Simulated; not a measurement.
# BrTbBi2O4, PBE +U: a self-consistent calculation at fixed positions

Program: an electronic-structure code (development build), plane waves with its own PAW datasets. The cell is a known structure type with other elements put in, then strained and with its atoms displaced. It was generated, and needn't be a real material.

## Input

Lengths are in Å, energies in eV and positions fractional. Keys for the starting density, mixing and convergence are left out.

```yaml
crystal:
  lattice:
    - [3.807614, -0.002665, 0.00703]
    - [-0.002665, 3.84828, -0.004279]
    - [0.016537, -0.010067, 9.036836]
  atoms:
    - { symbol: Br, position: [0.021054, 0.990814, 0.50721] }
    - { symbol: Tb, position: [0.066599, 0.954936, 0.007387], spin: 6.0 }
    - { symbol: Bi, position: [0.530788, 0.562877, 0.731868] }
    - { symbol: Bi, position: [0.506352, 0.552976, 0.281408] }
    - { symbol: O, position: [0.525372, 0.962971, 0.826373] }
    - { symbol: O, position: [0.021802, 0.482322, 0.82136] }
    - { symbol: O, position: [0.505218, 0.026065, 0.202581] }
    - { symbol: O, position: [0.036888, 0.508032, 0.134879] }
kpoints:
  mp_grid: { grid: [5, 5, 2], shift: [0.5, 0.0, 0.5] }
magnetization:
  spin_polarized: true
scf:
  occupations: { method: fermi_dirac }
hamiltonian:
  pseudopotentials: { kind: paw }
  xc: pbe
  hubbard:
    sites: [{ species: Tb, l: f, u_eff: 4.13 }]
    projectors: all-electron-ortho-atomic
basis:
  ecutwfc: 420
```

## Result

- Free energy: -39790.9548 eV per cell, -4973.8694 eV per atom (its zero depends on the PAW datasets)
- Energy extrapolated to zero smearing: -39790.9548 eV per cell
- Valence electrons: 80
- k-points at the start of the run: 25
- Spin: collinear
- Total spin moment of the cell: about 6.0 μB

Electrons near each atom are the smooth valence density's integral over a sphere (radii in Å: Br 1.40, Tb 1.40, Bi 1.40, O 0.95). The spheres may overlap, only waves up to 11 Å⁻¹ are summed, and the values aren't ionic charges. The spin moments are the program's own, from other spheres that don't overlap.

| Atom | Electrons | Spin moment, μB |
|---|---|---|
| Br 1 | 6.11 | 0.00 |
| Tb 2 | 16.81 | 5.79 |
| Bi 3 | 13.54 | 0.00 |
| Bi 4 | 12.96 | 0.00 |
| O 5 | 5.93 | -0.01 |
| O 6 | 5.77 | 0.00 |
| O 7 | 5.81 | -0.01 |
| O 8 | 5.75 | 0.00 |

Eigenvalues of the Hubbard occupation matrices (spin up; spin down):

- Tb 2 4f: 0.99 1.00 1.00 1.00 1.00 1.00 1.00; 0.01 0.01 0.01 0.01 0.01 0.04 1.00

Long-wave Fourier components of the smooth valence density, as its integral over the cell times exp(-iG·r), in electrons:

| h k l | d, Å | Re | Im |
|---|---|---|---|
| 0 0 1 | 9.037 | 17.7 | 0.20 |
| 0 0 2 | 4.518 | -12.7 | 0.16 |
| 0 1 0 | 3.848 | -1.22 | 10.9 |
| 1 0 0 | 3.808 | -2.81 | -4.68 |
| 0 1 -1 | 3.543 | 11.1 | 4.17 |
| 0 1 1 | 3.538 | 8.19 | 1.10 |
| 1 0 1 | 3.514 | 10.3 | -4.81 |
| 1 0 -1 | 3.504 | 15.0 | -6.52 |
| 0 0 3 | 3.012 | -0.59 | -3.44 |
| 0 1 -2 | 2.933 | 24.9 | -1.18 |
| 0 1 2 | 2.926 | 23.6 | -1.78 |
| 1 0 2 | 2.917 | 28.9 | -11.0 |
| 1 0 -2 | 2.906 | 31.4 | -2.33 |
| 1 -1 0 | 2.708 | 7.58 | -1.09 |

This state isn't known to be the ground state. An open f shell has many self-consistent states, and a run often ends in a higher one.
